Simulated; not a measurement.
# TlHgN3O6, r2SCAN: a self-consistent calculation at fixed positions

Program: an electronic-structure code (development build), plane waves with its own PAW datasets. The cell is disordered. It was generated, and needn't be a real material.

## Input

Lengths are in Å, energies in eV and positions fractional. Keys for the starting density, mixing and convergence are left out.

```yaml
crystal:
  lattice:
    - [4.8393, -0.284445, -0.89939]
    - [0.024173, 5.923714, 0.489481]
    - [-0.683459, 0.459152, 6.160958]
  atoms:
    - { symbol: Tl, position: [0.006544, 0.118664, 0.962921] }
    - { symbol: Hg, position: [0.555854, 0.499398, 0.061195] }
    - { symbol: "N", position: [0.436107, 0.5355, 0.466142] }
    - { symbol: "N", position: [0.005789, 0.983999, 0.524083] }
    - { symbol: "N", position: [0.425452, 0.218079, 0.721902] }
    - { symbol: O, position: [0.442049, 0.843801, 0.700475] }
    - { symbol: O, position: [0.002294, 0.366631, 0.437563] }
    - { symbol: O, position: [0.595681, 0.17257, 0.432337] }
    - { symbol: O, position: [0.007512, 0.649582, 0.897753] }
    - { symbol: O, position: [0.026853, 0.729319, 0.295352] }
    - { symbol: O, position: [0.482128, 0.869602, 0.253247] }
kpoints:
  mp_grid: { grid: [4, 3, 3], shift: [0.5, 0.5, 0.0] }
magnetization:
  spin_polarized: false
scf:
  occupations: { method: gaussian, width: 0.0228 }
  lower_state_search: "off"
hamiltonian:
  pseudopotentials: { kind: paw }
  xc: r2scan
basis:
  ecutwfc: 500
```

## Result

- Free energy: -29808.3840 eV per cell, -2709.8531 eV per atom (its zero depends on the PAW datasets)
- Energy extrapolated to zero smearing: -29808.3818 eV per cell
- Valence electrons: 84
- k-points at the start of the run: 18
- Spin: not polarised

Electrons near each atom are the smooth valence density's integral over a sphere (radii in Å: Tl 1.40, Hg 1.40, N 1.02, O 0.95). The spheres may overlap, only waves up to 11 Å⁻¹ are summed, and the values aren't ionic charges.

| Atom | Electrons |
|---|---|
| Tl 1 | 10.99 |
| Hg 2 | 18.18 |
| N 3 | 3.97 |
| N 4 | 3.95 |
| N 5 | 4.08 |
| O 6 | 5.15 |
| O 7 | 5.15 |
| O 8 | 5.15 |
| O 9 | 5.22 |
| O 10 | 5.14 |
| O 11 | 5.17 |

Long-wave Fourier components of the smooth valence density, as its integral over the cell times exp(-iG·r), in electrons:

| h k l | d, Å | Re | Im |
|---|---|---|---|
| 0 0 1 | 5.883 | 7.96 | -6.49 |
| 0 1 0 | 5.870 | -6.82 | -0.43 |
| 1 0 0 | 4.713 | -7.57 | 0.83 |
| 0 1 1 | 4.484 | -6.31 | 9.42 |
| 1 0 -1 | 4.333 | -6.06 | 0.47 |
| 0 1 -1 | 3.890 | -13.7 | -5.80 |
| 1 -1 0 | 3.720 | 7.69 | -2.62 |
| 1 -1 -1 | 3.719 | 18.4 | -4.01 |
| 1 1 0 | 3.632 | 14.7 | -5.44 |
| 1 1 -1 | 3.293 | 11.2 | -3.70 |
| 1 0 1 | 3.252 | 3.35 | 7.17 |
| 0 0 2 | 2.942 | 13.3 | 4.00 |
| 0 2 0 | 2.935 | 5.47 | -4.66 |
| 1 1 1 | 2.921 | 10.6 | -11.8 |

This state isn't known to be the ground state.
